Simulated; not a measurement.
# Pt3Zr4Ge4, a composed functional: a self-consistent calculation at fixed positions

Program: an electronic-structure code (development build), plane waves with its own PAW datasets. The cell is a crystal's, with a point defect. It was generated, and needn't be a real material.

## Input

Lengths are in Å, energies in eV and positions fractional. Keys for the starting density, mixing and convergence are left out.

```yaml
crystal:
  lattice:
    - [6.735087, 0.028848, 0.032997]
    - [0.017224, 4.087036, 0.007219]
    - [0.037986, 0.013919, 7.931512]
  atoms:
    - { symbol: Pt, position: [0.335363, 0.7803, 0.554967] }
    - { symbol: Pt, position: [0.616167, 0.273495, 0.432944] }
    - { symbol: Pt, position: [0.915559, 0.772498, 0.934835] }
    - { symbol: Zr, position: [0.048611, 0.206241, 0.691452] }
    - { symbol: Zr, position: [0.436971, 0.784692, 0.179247] }
    - { symbol: Zr, position: [0.50614, 0.272735, 0.82872] }
    - { symbol: Zr, position: [0.966075, 0.714103, 0.340053] }
    - { symbol: Ge, position: [0.284902, 0.232075, 0.373411] }
    - { symbol: Ge, position: [0.280215, 0.761914, 0.87358] }
    - { symbol: Ge, position: [0.785554, 0.22271, 0.125678] }
    - { symbol: Ge, position: [0.752124, 0.724832, 0.608611] }
kpoints:
  mp_grid: { grid: [3, 5, 3], shift: [0.0, 0.5, 0.0] }
magnetization:
  spin_polarized: false
scf:
  occupations: { method: methfessel_paxton, width: 0.0222 }
  lower_state_search: "off"
hamiltonian:
  pseudopotentials: { kind: paw }
  xc:
    exchange: { pbe: { weight: 1.0, kappa: 0.558, mu: 0.1878 } }
    correlation: lda
basis:
  ecutwfc: 420
```

## Result

- Free energy: -71736.7264 eV per cell, -6521.5206 eV per atom (its zero depends on the PAW datasets)
- Energy extrapolated to zero smearing: -71736.7264 eV per cell
- Valence electrons: 158
- k-points at the start of the run: 23
- Spin: not polarised

Electrons near each atom are the smooth valence density's integral over a sphere (radii in Å: Pt 1.40, Zr 1.40, Ge 1.40). The spheres may overlap, only waves up to 11 Å⁻¹ are summed, and the values aren't ionic charges.

| Atom | Electrons |
|---|---|
| Pt 1 | 17.20 |
| Pt 2 | 17.18 |
| Pt 3 | 17.02 |
| Zr 4 | 9.96 |
| Zr 5 | 10.00 |
| Zr 6 | 10.04 |
| Zr 7 | 10.01 |
| Ge 8 | 13.61 |
| Ge 9 | 13.49 |
| Ge 10 | 13.03 |
| Ge 11 | 13.21 |

Long-wave Fourier components of the smooth valence density, as its integral over the cell times exp(-iG·r), in electrons:

| h k l | d, Å | Re | Im |
|---|---|---|---|
| 0 0 1 | 7.931 | -16.4 | 5.10 |
| 1 0 0 | 6.735 | -8.43 | 0.80 |
| 1 0 1 | 5.158 | 22.4 | 13.2 |
| 1 0 -1 | 5.109 | 8.45 | 1.66 |
| 0 1 0 | 4.087 | 5.74 | 13.4 |
| 0 0 2 | 3.966 | 12.1 | 13.8 |
| 0 1 1 | 3.638 | -15.2 | 9.40 |
| 0 1 -1 | 3.628 | 22.7 | 8.27 |
| 1 1 0 | 3.507 | 13.1 | 6.78 |
| 1 -1 0 | 3.481 | -9.99 | -18.1 |
| 1 0 2 | 3.432 | 15.3 | 5.40 |
| 1 0 -2 | 3.403 | -22.0 | 7.36 |
| 2 0 0 | 3.367 | -14.2 | 25.3 |
| 1 1 1 | 3.217 | 15.1 | 8.31 |

This state isn't known to be the ground state.
